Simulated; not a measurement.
# F6RbSn, a composed functional: a self-consistent calculation at fixed positions

Program: an electronic-structure code (development build), plane waves with its own PAW datasets. The cell is a known structure type with other elements put in, then strained and with its atoms displaced. It was generated, and needn't be a real material.

## Input

Lengths are in Å, energies in eV and positions fractional. Keys for the starting density, mixing and convergence are left out.

```yaml
crystal:
  lattice:
    - [5.607401, -0.051507, -0.023632]
    - [-2.770665, 4.90344, 0.014313]
    - [0.078993, -2.906987, 5.209004]
  atoms:
    - { symbol: F, position: [0.257979, 0.857621, 0.7372] }
    - { symbol: F, position: [0.754992, 0.146414, 0.270137] }
    - { symbol: F, position: [0.576194, 0.440215, 0.725227] }
    - { symbol: F, position: [0.424696, 0.550401, 0.2753] }
    - { symbol: F, position: [0.854171, 0.120174, 0.739467] }
    - { symbol: F, position: [0.136985, 0.870002, 0.261877] }
    - { symbol: Rb, position: [0.995197, 0.005387, 0.999132] }
    - { symbol: Sn, position: [0.506379, 0.004121, 0.504151] }
kpoints:
  mp_grid: { grid: [4, 4, 4], shift: [0.5, 0.0, 0.0] }
magnetization:
  spin_polarized: false
scf:
  occupations: { method: methfessel_paxton, width: 0.0258 }
  lower_state_search: "off"
hamiltonian:
  pseudopotentials: { kind: paw }
  xc: { exchange: r2scan, correlation: pbe }
basis:
  ecutwfc: 500
```

## Result

- Free energy: -14173.6421 eV per cell, -1771.7053 eV per atom (its zero depends on the PAW datasets)
- Energy extrapolated to zero smearing: -14173.6421 eV per cell
- Valence electrons: 65
- k-points at the start of the run: 32
- Spin: not polarised

Electrons near each atom are the smooth valence density's integral over a sphere (radii in Å: F 0.96, Rb 1.40, Sn 1.40). The spheres may overlap, only waves up to 11 Å⁻¹ are summed, and the values aren't ionic charges.

| Atom | Electrons |
|---|---|
| F 1 | 6.68 |
| F 2 | 6.69 |
| F 3 | 6.69 |
| F 4 | 6.66 |
| F 5 | 6.71 |
| F 6 | 6.66 |
| Rb 7 | 7.66 |
| Sn 8 | 12.18 |

Long-wave Fourier components of the smooth valence density, as its integral over the cell times exp(-iG·r), in electrons:

| h k l | d, Å | Re | Im |
|---|---|---|---|
| 0 0 1 | 5.211 | -8.53 | 0.36 |
| 1 0 0 | 4.695 | -7.58 | 0.86 |
| 1 -1 0 | 4.673 | -6.85 | 0.54 |
| 0 1 -1 | 4.561 | -6.95 | -0.56 |
| 0 1 0 | 4.261 | 20.5 | -0.62 |
| 1 -1 1 | 4.093 | 19.3 | -0.61 |
| 1 0 -1 | 4.040 | 19.3 | 0.51 |
| 1 0 1 | 3.114 | 11.0 | -1.30 |
| 1 -1 -1 | 3.078 | 8.43 | 0.67 |
| 0 1 -2 | 2.953 | 8.01 | -0.15 |
| 1 -2 1 | 2.812 | -5.18 | 1.13 |
| 1 1 -1 | 2.804 | 1.38 | -0.18 |
| 2 -1 0 | 2.804 | -6.60 | 0.27 |
| 0 1 1 | 2.714 | -0.68 | 0.92 |

This state isn't known to be the ground state.
